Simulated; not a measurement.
# Ga4Cs, a composed functional: a self-consistent calculation at fixed positions

Program: an electronic-structure code (development build), plane waves with its own PAW datasets. The cell is a known structure type with other elements put in, then strained and with its atoms displaced. It was generated, and needn't be a real material.

## Input

Lengths are in Å, energies in eV and positions fractional. Keys for the starting density, mixing and convergence are left out.

```yaml
crystal:
  lattice:
    - [0.00557, 4.719816, 0.009399]
    - [4.759046, 0.00557, 0.002397]
    - [2.379133, 2.35024, -6.284036]
  atoms:
    - { symbol: Ga, position: [0.391296, 0.404624, 0.241474] }
    - { symbol: Ga, position: [0.642716, 0.618102, 0.757503] }
    - { symbol: Cs, position: [0.990819, 0.020919, 0.013805] }
    - { symbol: Ga, position: [0.740685, 0.250649, 0.49861] }
    - { symbol: Ga, position: [0.243166, 0.752597, 0.507971] }
kpoints:
  mp_grid: { grid: [4, 4, 3], shift: [0.5, 0.5, 0.5] }
magnetization:
  spin_polarized: false
scf:
  occupations: { method: cold, width: 0.1476 }
  lower_state_search: "off"
hamiltonian:
  pseudopotentials: { kind: paw }
  xc: { exchange: r2scan, correlation: pbe }
basis:
  ecutwfc: 500
```

## Result

- Free energy: -20843.5590 eV per cell, -4168.7118 eV per atom (its zero depends on the PAW datasets)
- Energy extrapolated to zero smearing: -20843.5565 eV per cell
- Valence electrons: 61
- k-points at the start of the run: 24
- Spin: not polarised

Electrons near each atom are the smooth valence density's integral over a sphere (radii in Å: Ga 1.40, Cs 1.40). The spheres may overlap, only waves up to 11 Å⁻¹ are summed, and the values aren't ionic charges.

| Atom | Electrons |
|---|---|
| Ga 1 | 11.77 |
| Ga 2 | 11.78 |
| Cs 3 | 6.73 |
| Ga 4 | 11.71 |
| Ga 5 | 11.72 |

Long-wave Fourier components of the smooth valence density, as its integral over the cell times exp(-iG·r), in electrons:

| h k l | d, Å | Re | Im |
|---|---|---|---|
| 0 0 1 | 6.290 | -15.6 | -0.10 |
| 0 1 0 | 4.453 | -11.6 | 0.52 |
| 0 1 1 | 4.450 | -9.90 | -0.14 |
| 1 0 0 | 4.425 | -10.1 | 1.91 |
| 1 0 1 | 4.413 | -9.98 | 1.53 |
| 1 1 1 | 3.355 | 3.29 | -4.30 |
| 1 -1 0 | 3.347 | 3.45 | -1.17 |
| 0 1 -1 | 3.148 | 14.5 | -0.97 |
| 0 0 2 | 3.145 | 3.15 | -1.43 |
| 0 1 2 | 3.145 | 17.6 | -1.92 |
| 1 0 -1 | 3.141 | 15.2 | -0.97 |
| 1 0 2 | 3.129 | 13.6 | -1.58 |
| 1 1 0 | 2.965 | 22.9 | 0.17 |
| 1 -1 -1 | 2.958 | 19.5 | 2.29 |

This state isn't known to be the ground state.
